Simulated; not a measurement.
# Na5SCoPt2, a composed functional: a self-consistent calculation at fixed positions

Program: an electronic-structure code (development build), plane waves with its own PAW datasets. The cell is disordered. It was generated, and needn't be a real material.

## Input

Lengths are in Å, energies in eV and positions fractional. Keys for the starting density, mixing and convergence are left out.

```yaml
crystal:
  lattice:
    - [6.657305, 0.610013, -0.274297]
    - [0.031773, 5.045091, 0.009169]
    - [1.04819, -1.200927, 6.153843]
  atoms:
    - { symbol: Na, position: [0.350192, 0.390221, 0.689034] }
    - { symbol: S, position: [0.283021, 0.308925, 0.272234] }
    - { symbol: Na, position: [0.930572, 0.321945, 0.108305] }
    - { symbol: Na, position: [0.846634, 0.935901, 0.415727] }
    - { symbol: Na, position: [0.253473, 0.780927, 0.126027] }
    - { symbol: Na, position: [0.888761, 0.491069, 0.679123] }
    - { symbol: Co, position: [0.559243, 0.575153, 0.346714] }
    - { symbol: Pt, position: [0.534655, 0.889868, 0.781195] }
    - { symbol: Pt, position: [0.134446, 0.931687, 0.733966] }
kpoints:
  mp_grid: { grid: [3, 4, 3], shift: [0.0, 0.5, 0.0] }
magnetization:
  spin_polarized: false
scf:
  occupations: { method: methfessel_paxton, width: 0.0171 }
  lower_state_search: "off"
hamiltonian:
  pseudopotentials: { kind: paw }
  xc: { exchange: { slater: 0.13, rpw86: 0.87 }, correlation: lda }
basis:
  ecutwfc: 420
```

## Result

- Free energy: -38869.0036 eV per cell, -4318.7782 eV per atom (its zero depends on the PAW datasets)
- Energy extrapolated to zero smearing: -38869.0035 eV per cell
- Valence electrons: 104
- k-points at the start of the run: 18
- Spin: not polarised

Electrons near each atom are the smooth valence density's integral over a sphere (radii in Å: Na 1.40, S 1.32, Co 1.39, Pt 1.40). The spheres may overlap, only waves up to 11 Å⁻¹ are summed, and the values aren't ionic charges.

| Atom | Electrons |
|---|---|
| Na 1 | 8.41 |
| S 2 | 5.27 |
| Na 3 | 8.36 |
| Na 4 | 8.32 |
| Na 5 | 8.40 |
| Na 6 | 8.33 |
| Co 7 | 16.18 |
| Pt 8 | 16.79 |
| Pt 9 | 16.89 |

Long-wave Fourier components of the smooth valence density, as its integral over the cell times exp(-iG·r), in electrons:

| h k l | d, Å | Re | Im |
|---|---|---|---|
| 1 0 0 | 6.604 | -7.55 | -7.30 |
| 0 0 1 | 6.194 | -9.75 | 13.6 |
| 0 1 0 | 4.921 | 1.47 | 16.6 |
| 1 0 1 | 4.838 | 14.0 | -6.24 |
| 0 1 -1 | 4.291 | 12.2 | -23.6 |
| 1 0 -1 | 4.254 | -3.81 | -11.4 |
| 1 1 0 | 4.195 | 9.30 | -19.9 |
| 1 -1 0 | 3.737 | 8.02 | 4.39 |
| 1 1 -1 | 3.624 | -2.03 | 6.38 |
| 1 -1 1 | 3.572 | -14.6 | -8.66 |
| 0 1 1 | 3.527 | 1.65 | 15.6 |
| 1 1 1 | 3.340 | -2.45 | -22.4 |
| 2 0 0 | 3.302 | 10.3 | 0.74 |
| 0 0 2 | 3.097 | -33.0 | -2.55 |

This state isn't known to be the ground state.
